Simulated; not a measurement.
# La2Ge4Nb2LiCu, r2SCAN +U: a self-consistent calculation at fixed positions

Program: an electronic-structure code (development build), plane waves with its own PAW datasets. The cell is a crystal's, with a point defect. It was generated, and needn't be a real material.

## Input

Lengths are in Å, energies in eV and positions fractional. Keys for the starting density, mixing and convergence are left out.

```yaml
crystal:
  lattice:
    - [4.088347, 0.007902, 0.031516]
    - [2.024097, -10.586777, -0.011739]
    - [-0.033221, -0.011409, -4.36078]
  atoms:
    - { symbol: La, position: [0.167273, 0.670478, 0.997913] }
    - { symbol: La, position: [0.827734, 0.332008, 0.985995] }
    - { symbol: Ge, position: [0.04949, 0.891998, 0.508823] }
    - { symbol: Ge, position: [0.940151, 0.114159, 0.505505] }
    - { symbol: Ge, position: [0.453332, 0.112779, 0.000854] }
    - { symbol: Ge, position: [0.550724, 0.886256, 0.005403] }
    - { symbol: Nb, position: [0.305837, 0.426672, 0.492053] }
    - { symbol: Nb, position: [0.712756, 0.575257, 0.496708] }
    - { symbol: Li, position: [0.992625, 0.004702, 0.005032] }
    - { symbol: Cu, position: [0.462548, 0.964989, 0.537396] }
kpoints:
  mp_grid: { grid: [5, 2, 4], shift: [0.5, 0.0, 0.0] }
magnetization:
  spin_polarized: false
scf:
  occupations: { method: fermi_dirac }
  lower_state_search: "off"
hamiltonian:
  pseudopotentials: { kind: paw }
  xc: r2scan
  hubbard:
    projectors: all-electron-ortho-atomic
    sites: [{ species: Cu, l: d, u_eff: 2.94 }]
basis:
  ecutwfc: 500
```

## Result

- Free energy: -45699.5850 eV per cell, -4569.9585 eV per atom (its zero depends on the PAW datasets)
- Energy extrapolated to zero smearing: -45699.4757 eV per cell
- Valence electrons: 126
- k-points at the start of the run: 22
- Spin: not polarised

Electrons near each atom are the smooth valence density's integral over a sphere (radii in Å: La 1.40, Ge 1.40, Nb 1.40, Li 1.40, Cu 1.40). The spheres may overlap, only waves up to 11 Å⁻¹ are summed, and the values aren't ionic charges.

| Atom | Electrons |
|---|---|
| La 1 | 8.37 |
| La 2 | 8.36 |
| Ge 3 | 13.63 |
| Ge 4 | 13.13 |
| Ge 5 | 13.15 |
| Ge 6 | 13.36 |
| Nb 7 | 11.55 |
| Nb 8 | 11.55 |
| Li 9 | 3.78 |
| Cu 10 | 19.53 |

Eigenvalues of the Hubbard occupation matrices (for one spin):

- Cu 10 3d: 0.94 0.97 0.98 0.99 0.99

Long-wave Fourier components of the smooth valence density, as its integral over the cell times exp(-iG·r), in electrons:

| h k l | d, Å | Re | Im |
|---|---|---|---|
| 0 1 0 | 10.591 | 30.4 | 3.83 |
| 0 2 0 | 5.295 | 30.3 | 7.05 |
| 0 0 1 | 4.360 | -19.3 | 4.38 |
| 0 1 1 | 4.039 | -3.73 | 1.15 |
| 0 1 -1 | 4.025 | -2.82 | -7.49 |
| 1 0 0 | 4.017 | -13.0 | -2.33 |
| 1 1 0 | 4.011 | -8.48 | -6.39 |
| 1 -1 0 | 3.543 | -13.4 | -0.16 |
| 1 2 0 | 3.532 | -9.73 | -10.5 |
| 0 3 0 | 3.530 | -0.52 | 9.73 |
| 0 2 1 | 3.375 | -28.0 | -3.46 |
| 0 2 -1 | 3.357 | -24.7 | -8.84 |
| 1 0 -1 | 2.978 | -13.8 | 4.73 |
| 1 1 -1 | 2.973 | -16.6 | 7.77 |

This state isn't known to be the ground state.
